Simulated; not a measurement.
# YBaFe2O5, PBE: a self-consistent calculation at fixed positions

Program: an electronic-structure code (development build), plane waves with its own PAW datasets. The cell is a slab in vacuum. It was generated, and needn't be a real material.

## Input

Lengths are in Å, energies in eV and positions fractional. Keys for the starting density, mixing and convergence are left out.

```yaml
crystal:
  lattice:
    - [3.850736, 0.0, 0.0]
    - [-0.004556, -7.220331, 0.0]
    - [0.0, 0.0, 19.24542268]
  atoms:
    - { symbol: "Y", position: [0.980839, 0.458456, 0.44166346] }
    - { symbol: Ba, position: [0.000626, 0.027685, 0.45739462] }
    - { symbol: Fe, position: [0.462358, 0.262529, 0.55083881] }
    - { symbol: Fe, position: [0.502434, 0.756538, 0.5498306] }
    - { symbol: O, position: [0.550386, 0.012141, 0.55833654] }
    - { symbol: O, position: [0.496175, 0.309851, 0.45296898] }
    - { symbol: O, position: [0.526624, 0.672119, 0.44356449] }
    - { symbol: O, position: [0.023909, 0.310265, 0.54572166] }
    - { symbol: O, position: [0.969304, 0.692533, 0.55069805] }
kpoints:
  mp_grid: { grid: [5, 3, 1], shift: [0.0, 0.0, 0.0] }
magnetization:
  spin_polarized: false
scf:
  occupations: { method: gaussian, width: 0.0102 }
  lower_state_search: "off"
hamiltonian:
  pseudopotentials: { kind: paw }
  xc: pbe
efield:
  axis: 3
  dipole_correction: true
basis:
  ecutwfc: 420
```

## Result

- Free energy: -21596.0638 eV per cell, -2399.5626 eV per atom (its zero depends on the PAW datasets)
- Energy extrapolated to zero smearing: -21596.0635 eV per cell
- Valence electrons: 83
- k-points at the start of the run: 8
- Spin: not polarised

Electrons near each atom are the smooth valence density's integral over a sphere (radii in Å: Y 1.40, Ba 1.40, Fe 1.40, O 0.95). The spheres may overlap, only waves up to 11 Å⁻¹ are summed, and the values aren't ionic charges.

| Atom | Electrons |
|---|---|
| Y 1 | 8.99 |
| Ba 2 | 7.44 |
| Fe 3 | 16.57 |
| Fe 4 | 15.93 |
| O 5 | 5.63 |
| O 6 | 5.72 |
| O 7 | 5.54 |
| O 8 | 5.70 |
| O 9 | 5.54 |

Long-wave Fourier components of the smooth valence density, as the integral over the cell of the density times exp(-iG·r), in electrons:

| h k l | d, Å | Re | Im |
|---|---|---|---|
| 0 0 1 | 19.245 | -77.7 | 5.43 |
| 0 0 2 | 9.623 | 63.2 | -10.6 |
| 0 1 0 | 7.220 | -4.98 | -4.30 |
| 0 1 1 | 6.760 | 3.68 | 7.47 |
| 0 1 -1 | 6.760 | 5.46 | 0.75 |
| 0 0 3 | 6.415 | -42.5 | 14.9 |
| 0 1 2 | 5.775 | -1.85 | -9.60 |
| 0 1 -2 | 5.775 | -5.04 | 2.38 |
| 0 0 4 | 4.811 | 19.5 | -17.7 |
| 0 1 3 | 4.796 | -0.15 | 10.3 |
| 0 1 -3 | 4.796 | 3.93 | -4.49 |
| 0 1 4 | 4.004 | 2.05 | -9.63 |
| 0 1 -4 | 4.004 | -2.45 | 5.34 |
| 1 0 0 | 3.851 | -18.5 | 0.55 |

This state isn't known to be the ground state. Spin polarisation was switched off, and a magnetic state may lie much lower.
